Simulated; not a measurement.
# Ce2B4Al2, r2SCAN +U: a self-consistent calculation at fixed positions

Program: an electronic-structure code (development build), plane waves with its own PAW datasets. The cell is a known structure type with other elements put in, at an estimated volume. It was generated, and needn't be a real material.

## Input

Lengths are in Å, energies in eV and positions fractional. Keys for the starting density, mixing and convergence are left out.

```yaml
crystal:
  lattice:
    - [1.93514717, 3.35177093, 0.0]
    - [-1.93514717, 3.35177093, 0.0]
    - [0.0, 0.0, 10.54922882]
  atoms:
    - { symbol: Ce, position: [0.0, 0.0, 0.1867] }
    - { symbol: Ce, position: [0.0, 0.0, 0.8133] }
    - { symbol: B, position: [0.3333, 0.3334, 0.9935] }
    - { symbol: B, position: [0.6667, 0.6666, 0.0065] }
    - { symbol: B, position: [0.3333, 0.3334, 0.3593] }
    - { symbol: B, position: [0.6667, 0.6666, 0.6407] }
    - { symbol: Al, position: [0.3333, 0.3334, 0.583] }
    - { symbol: Al, position: [0.6667, 0.6666, 0.417] }
kpoints:
  mp_grid: { grid: [5, 5, 2], shift: [0.0, 0.0, 0.5] }
magnetization:
  spin_polarized: true
scf:
  occupations: { method: fermi_dirac, width: 0.0603 }
hamiltonian:
  pseudopotentials: { kind: paw }
  xc: r2scan
  hubbard:
    projectors: all-electron-ortho-atomic
    sites: [{ species: Ce, l: f, u: 5.59, j: 0.85 }]
basis:
  ecutwfc: 500
```

## Result

- Free energy: -14885.9478 eV per cell, -1860.7435 eV per atom (its zero depends on the PAW datasets)
- Energy extrapolated to zero smearing: -14885.9213 eV per cell
- Valence electrons: 42
- k-points at the start of the run: 15
- Spin: collinear
- Total spin moment of the cell: about 2.3 μB

Electrons near each atom are the smooth valence density's integral over a sphere (radii in Å: Ce 1.40, B 1.15, Al 1.40). The spheres may overlap, only waves up to 11 Å⁻¹ are summed, and the values aren't ionic charges. The spin moments are the program's own, from other spheres that don't overlap.

| Atom | Electrons | Spin moment, μB |
|---|---|---|
| Ce 1 | 9.30 | 1.00 |
| Ce 2 | 9.30 | 1.00 |
| B 3 | 2.42 | 0.01 |
| B 4 | 2.42 | 0.01 |
| B 5 | 2.68 | -0.01 |
| B 6 | 2.68 | -0.01 |
| Al 7 | 2.23 | 0.00 |
| Al 8 | 2.23 | 0.00 |

Long-wave Fourier components of the smooth valence density, as its integral over the cell times exp(-iG·r), in electrons:

| h k l | d, Å | Re | Im |
|---|---|---|---|
| 0 0 1 | 10.549 | 5.94 | 0.00 |
| 0 0 2 | 5.275 | -6.44 | 0.00 |
| 0 0 3 | 3.516 | -4.26 | 0.00 |
| 0 1 0 | 3.352 | 6.73 | 0.00 |
| 1 1 0 | 3.352 | 6.73 | 0.00 |
| 1 0 0 | 3.352 | 6.73 | 0.00 |
| 0 1 1 | 3.194 | 2.44 | 0.00 |
| 0 1 -1 | 3.194 | 5.44 | 0.00 |
| 1 0 1 | 3.194 | 2.44 | 0.00 |
| 1 0 -1 | 3.194 | 5.44 | 0.00 |
| 1 1 1 | 3.194 | 5.44 | 0.00 |
| 1 1 -1 | 3.194 | 2.44 | 0.00 |
| 0 1 2 | 2.829 | -5.10 | 0.00 |
| 0 1 -2 | 2.829 | -8.70 | 0.00 |

This state isn't known to be the ground state. An open f shell has many self-consistent states, and a run often ends in a higher one.
